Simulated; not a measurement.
# Co2Nd4Mn4, PBE: a self-consistent calculation at fixed positions

Program: an electronic-structure code (development build), plane waves with its own PAW datasets. The cell is a known structure type with other elements put in, at an estimated volume. It was generated, and needn't be a real material.

## Input

Lengths are in Å, energies in eV and positions fractional. Keys for the starting density, mixing and convergence are left out.

```yaml
crystal:
  lattice:
    - [7.21547294, 0.0, 0.0]
    - [0.0, 7.21547294, 0.0]
    - [0.0, 0.0, 3.63550802]
  atoms:
    - { symbol: Co, position: [0.0, 0.0, 0.0], spin: 3.0 }
    - { symbol: Co, position: [0.5, 0.5, 0.0], spin: -3.0 }
    - { symbol: Nd, position: [0.17621, 0.67621, 0.5], spin: 3.0 }
    - { symbol: Nd, position: [0.32379, 0.17621, 0.5], spin: -3.0 }
    - { symbol: Nd, position: [0.82379, 0.32379, 0.5], spin: 3.0 }
    - { symbol: Nd, position: [0.67621, 0.82379, 0.5], spin: -3.0 }
    - { symbol: Mn, position: [0.3815, 0.8815, 0.0], spin: 4.5 }
    - { symbol: Mn, position: [0.1185, 0.3815, 0.0], spin: -4.5 }
    - { symbol: Mn, position: [0.6185, 0.1185, 0.0], spin: 4.5 }
    - { symbol: Mn, position: [0.8815, 0.6185, 0.0], spin: -4.5 }
kpoints:
  mp_grid: { grid: [3, 3, 5], shift: [0.5, 0.5, 0.5] }
magnetization:
  spin_polarized: true
scf:
  occupations: { method: gaussian, width: 0.0194 }
hamiltonian:
  pseudopotentials: { kind: paw }
  xc: pbe
basis:
  ecutwfc: 420
```

## Result

- Free energy: -55167.5902 eV per cell, -5516.7590 eV per atom (its zero depends on the PAW datasets)
- Energy extrapolated to zero smearing: -55167.5883 eV per cell
- Valence electrons: 150
- k-points at the start of the run: 23 (the crystal's symmetry wasn't imposed)
- Spin: collinear
- Total spin moment of the cell: about -1.3 μB

Electrons near each atom are the smooth valence density's integral over a sphere (radii in Å: Co 1.39, Nd 1.40, Mn 1.40). The spheres may overlap, only waves up to 11 Å⁻¹ are summed, and the values aren't ionic charges. The spin moments are the program's own, from other spheres that don't overlap.

| Atom | Electrons | Spin moment, μB |
|---|---|---|
| Co 1 | 16.22 | 1.48 |
| Co 2 | 16.22 | 1.48 |
| Nd 3 | 11.82 | -3.17 |
| Nd 4 | 11.82 | -3.17 |
| Nd 5 | 11.82 | -3.17 |
| Nd 6 | 11.82 | -3.17 |
| Mn 7 | 14.61 | 2.53 |
| Mn 8 | 14.61 | 2.50 |
| Mn 9 | 14.61 | 2.53 |
| Mn 10 | 14.61 | 2.51 |

Long-wave Fourier components of the smooth valence density, as its integral over the cell times exp(-iG·r), in electrons:

| h k l | d, Å | Re | Im |
|---|---|---|---|
| 1 1 0 | 5.102 | -6.32 | 0.00 |
| 1 -1 0 | 5.102 | -6.32 | 0.00 |
| 0 0 1 | 3.635 | 41.3 | 0.00 |
| 0 2 0 | 3.608 | 11.8 | 0.00 |
| 2 0 0 | 3.608 | 11.8 | 0.00 |
| 1 2 0 | 3.227 | 8.77 | 0.00 |
| 1 -2 0 | 3.227 | -8.77 | 0.00 |
| 2 1 0 | 3.227 | -8.77 | 0.00 |
| 2 -1 0 | 3.227 | 8.78 | 0.00 |
| 1 1 1 | 2.961 | 7.81 | 0.00 |
| 1 1 -1 | 2.961 | 7.81 | 0.00 |
| 1 -1 1 | 2.961 | 7.81 | 0.00 |
| 1 -1 -1 | 2.961 | 7.81 | 0.00 |
| 0 2 1 | 2.561 | 38.6 | 0.00 |

This state isn't known to be the ground state. An open f shell has many self-consistent states, and a run often ends in a higher one.
